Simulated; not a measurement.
# CoN2C2S2, r2SCAN: a self-consistent calculation at fixed positions

Program: an electronic-structure code (development build), plane waves with its own PAW datasets. The cell is strained, with displaced atoms. It was generated, and needn't be a real material.

## Input

Lengths are in Å, energies in eV and positions fractional. Keys for the starting density, mixing and convergence are left out.

```yaml
crystal:
  lattice:
    - [0.017579, 3.625319, -0.061626]
    - [5.26513, -1.787511, 0.066662]
    - [1.687428, 0.106091, -5.819649]
  atoms:
    - { symbol: Co, position: [0.989643, 0.002239, 0.999587] }
    - { symbol: "N", position: [0.871956, 0.724323, 0.83179] }
    - { symbol: "N", position: [0.135725, 0.265797, 0.165405] }
    - { symbol: C, position: [0.763313, 0.52923, 0.775938] }
    - { symbol: C, position: [0.242293, 0.475708, 0.215901] }
    - { symbol: S, position: [0.629718, 0.246803, 0.7393] }
    - { symbol: S, position: [0.370548, 0.760851, 0.257203] }
kpoints:
  mp_grid: { grid: [5, 4, 3], shift: [0.0, 0.5, 0.5] }
magnetization:
  spin_polarized: true
scf:
  occupations: { method: cold, width: 0.17 }
hamiltonian:
  pseudopotentials: { kind: paw }
  xc: r2scan
basis:
  ecutwfc: 500
```

## Result

- Free energy: -8214.7560 eV per cell, -1173.5366 eV per atom (its zero depends on the PAW datasets)
- Energy extrapolated to zero smearing: -8214.7560 eV per cell
- Valence electrons: 47
- k-points at the start of the run: 30
- Spin: collinear
- Total spin moment of the cell: about 3.0 μB

Electrons near each atom are the smooth valence density's integral over a sphere (radii in Å: Co 1.39, N 1.02, C 1.06, S 1.32). The spheres may overlap, only waves up to 11 Å⁻¹ are summed, and the values aren't ionic charges. The spin moments are the program's own, from other spheres that don't overlap.

| Atom | Electrons | Spin moment, μB |
|---|---|---|
| Co 1 | 16.56 | 2.35 |
| N 2 | 5.38 | 0.05 |
| N 3 | 5.27 | 0.06 |
| C 4 | 4.98 | -0.01 |
| C 5 | 4.71 | -0.01 |
| S 6 | 5.88 | 0.04 |
| S 7 | 5.82 | 0.04 |

Long-wave Fourier components of the smooth valence density, as its integral over the cell times exp(-iG·r), in electrons:

| h k l | d, Å | Re | Im |
|---|---|---|---|
| 0 0 1 | 5.829 | 20.6 | 0.12 |
| 0 1 0 | 5.075 | 7.90 | -0.17 |
| 0 1 1 | 4.478 | 12.7 | -0.60 |
| 1 -1 0 | 3.413 | 13.7 | 0.65 |
| 1 0 0 | 3.413 | 14.2 | 0.77 |
| 0 1 -1 | 3.397 | 12.7 | 0.16 |
| 1 0 1 | 3.117 | 2.34 | 0.83 |
| 1 -1 -1 | 3.025 | 2.66 | 1.18 |
| 0 0 2 | 2.914 | 0.27 | -0.29 |
| 0 1 2 | 2.889 | 10.0 | -0.27 |
| 1 -1 1 | 2.872 | 26.0 | 0.91 |
| 1 0 -1 | 2.798 | 25.6 | 0.34 |
| 0 2 1 | 2.600 | 12.4 | -0.44 |
| 0 2 0 | 2.538 | 5.20 | -0.60 |

This state isn't known to be the ground state.
